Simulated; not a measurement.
# Au8Nd6, PBE: a self-consistent calculation at fixed positions

Program: an electronic-structure code (development build), plane waves with its own PAW datasets. The cell is a known structure type with other elements put in, then strained and with its atoms displaced. It was generated, and needn't be a real material.

## Input

Lengths are in Å, energies in eV and positions fractional. Keys for the starting density, mixing and convergence are left out.

```yaml
crystal:
  lattice:
    - [6.818863, 3.966539, 2.017192]
    - [-6.830835, 3.967524, 2.055529]
    - [-0.005133, -7.921665, 2.012317]
  atoms:
    - { symbol: Au, position: [0.435977, 0.771725, 0.91379] }
    - { symbol: Au, position: [0.926701, 0.419885, 0.745555] }
    - { symbol: Au, position: [0.781851, 0.960587, 0.486573] }
    - { symbol: Au, position: [0.54723, 0.225042, 0.074855] }
    - { symbol: Au, position: [0.103276, 0.598132, 0.288898] }
    - { symbol: Au, position: [0.221677, 0.045417, 0.534568] }
    - { symbol: Au, position: [0.010295, 0.003866, 0.992102] }
    - { symbol: Au, position: [0.486458, 0.497978, 0.503331] }
    - { symbol: Nd, position: [0.235486, 0.39132, 0.978183] }
    - { symbol: Nd, position: [0.018712, 0.260365, 0.404861] }
    - { symbol: Nd, position: [0.414946, 0.004146, 0.259886] }
    - { symbol: Nd, position: [0.748981, 0.596579, 0.972466] }
    - { symbol: Nd, position: [0.996689, 0.744044, 0.604082] }
    - { symbol: Nd, position: [0.609475, 0.980081, 0.732101] }
kpoints:
  mp_grid: { grid: [4, 4, 4], shift: [0.0, 0.5, 0.0] }
magnetization:
  spin_polarized: false
scf:
  occupations: { method: fermi_dirac }
  lower_state_search: "off"
hamiltonian:
  pseudopotentials: { kind: paw }
  xc: pbe
basis:
  ecutwfc: 420
```

## Result

- Free energy: -149180.4900 eV per cell, -10655.7493 eV per atom (its zero depends on the PAW datasets)
- Energy extrapolated to zero smearing: -149178.6529 eV per cell
- Valence electrons: 236
- k-points at the start of the run: 32
- Spin: not polarised

Electrons near each atom are the smooth valence density's integral over a sphere (radii in Å: Au 1.40, Nd 1.40). The spheres may overlap, only waves up to 11 Å⁻¹ are summed, and the values aren't ionic charges.

| Atom | Electrons |
|---|---|
| Au 1 | 17.93 |
| Au 2 | 18.02 |
| Au 3 | 17.99 |
| Au 4 | 17.87 |
| Au 5 | 17.92 |
| Au 6 | 17.91 |
| Au 7 | 17.93 |
| Au 8 | 17.82 |
| Nd 9 | 11.63 |
| Nd 10 | 11.56 |
| Nd 11 | 11.59 |
| Nd 12 | 11.52 |
| Nd 13 | 11.58 |
| Nd 14 | 11.61 |

Long-wave Fourier components of the smooth valence density, as its integral over the cell times exp(-iG·r), in electrons:

| h k l | d, Å | Re | Im |
|---|---|---|---|
| 0 1 -1 | 6.854 | 3.04 | -1.22 |
| 1 0 -1 | 6.854 | 1.15 | -2.48 |
| 1 -1 0 | 6.825 | -5.57 | 3.69 |
| 0 1 0 | 5.427 | 11.7 | 0.84 |
| 0 0 1 | 5.408 | -6.17 | 8.54 |
| 1 0 0 | 5.405 | 7.87 | -6.38 |
| 1 1 -1 | 4.261 | -24.3 | -3.24 |
| 1 -1 -1 | 4.249 | -0.65 | -7.06 |
| 1 -1 1 | 4.228 | -19.2 | -0.42 |
| 1 1 -2 | 3.963 | 17.6 | 3.05 |
| 1 -2 1 | 3.946 | 23.1 | 0.19 |
| 2 -1 -1 | 3.946 | 32.8 | 5.54 |
| 0 2 -1 | 3.621 | -4.33 | -2.73 |
| 1 -2 0 | 3.613 | 19.6 | 3.38 |

This state isn't known to be the ground state.
